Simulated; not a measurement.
# ErS2Rb, r2SCAN0: a self-consistent calculation at fixed positions

Program: an electronic-structure code (development build), plane waves with its own PAW datasets. The cell is a known structure type with other elements put in, at an estimated volume. It was generated, and needn't be a real material.

## Input

Lengths are in Å, energies in eV and positions fractional. Keys for the starting density, mixing and convergence are left out.

```yaml
crystal:
  lattice:
    - [2.034055, 3.523084, 0.0]
    - [-2.034055, 3.523084, 0.0]
    - [0.0, -2.348723, 7.643569]
  atoms:
    - { symbol: Er, position: [0.5, 0.5, 0.5], spin: 3.0 }
    - { symbol: S, position: [0.2312, 0.2312, 0.6936], spin: 0.0 }
    - { symbol: S, position: [0.7688, 0.7688, 0.3064], spin: 0.0 }
    - { symbol: Rb, position: [0.0, 0.0, 0.0], spin: 0.0 }
kpoints:
  mp_grid: { grid: [3, 3, 1], shift: [0, 0, 0] }
magnetization:
  spin_polarized: true
scf:
  occupations: { method: fermi_dirac, width: 0.0798 }
hamiltonian:
  pseudopotentials: { kind: paw }
  xc: r2scan0
basis:
  ecutwfc: 500
```

## Result

The hybrid ran on the mesh above. Its free energy and density were then corrected to a 5×5×3 mesh, by adding the change that an r2SCAN run showed between the two meshes.

- Free energy: -17193.2645 eV per cell, -4298.3161 eV per atom (its zero depends on the PAW datasets)
- Valence electrons: 43
- k-points at the start of the run: 4
- Spin: collinear
- Total spin moment of the cell: about 3.0 μB

Electrons near each atom are the smooth valence density's integral over a sphere (radii in Å: Er 1.40, S 1.32, Rb 1.40). The spheres may overlap, only waves up to 11 Å⁻¹ are summed, and the values aren't ionic charges. The spin moments are the program's own, from other spheres that don't overlap.

| Atom | Electrons | Spin moment, μB |
|---|---|---|
| Er 1 | 19.65 | 3.01 |
| S 2 | 5.42 | -0.01 |
| S 3 | 5.42 | -0.01 |
| Rb 4 | 7.48 | 0.00 |

Long-wave Fourier components of the smooth valence density, as its integral over the cell times exp(-iG·r), in electrons:

| h k l | d, Å | Re | Im |
|---|---|---|---|
| 0 0 1 | 7.644 | -16.2 | 0.00 |
| 0 0 2 | 3.822 | 15.9 | 0.00 |
| 0 1 0 | 3.482 | -9.80 | 0.00 |
| 1 0 0 | 3.482 | -9.80 | 0.00 |
| 1 1 -1 | 3.482 | -9.80 | 0.00 |
| 0 1 -1 | 3.368 | 13.8 | 0.00 |
| 1 0 -1 | 3.368 | 13.8 | 0.00 |
| 1 1 0 | 3.368 | 13.8 | 0.00 |
| 0 1 1 | 3.002 | 23.3 | 0.00 |
| 1 0 1 | 3.002 | 23.3 | 0.00 |
| 1 1 -2 | 3.002 | 23.3 | 0.00 |
| 0 1 -2 | 2.794 | -7.25 | 0.00 |
| 1 0 -2 | 2.794 | -7.25 | 0.00 |
| 1 1 1 | 2.794 | -7.25 | 0.00 |

This state isn't known to be the ground state. A hybrid can settle in a wrong state on a partly filled d or f shell, so these values are doubtful.
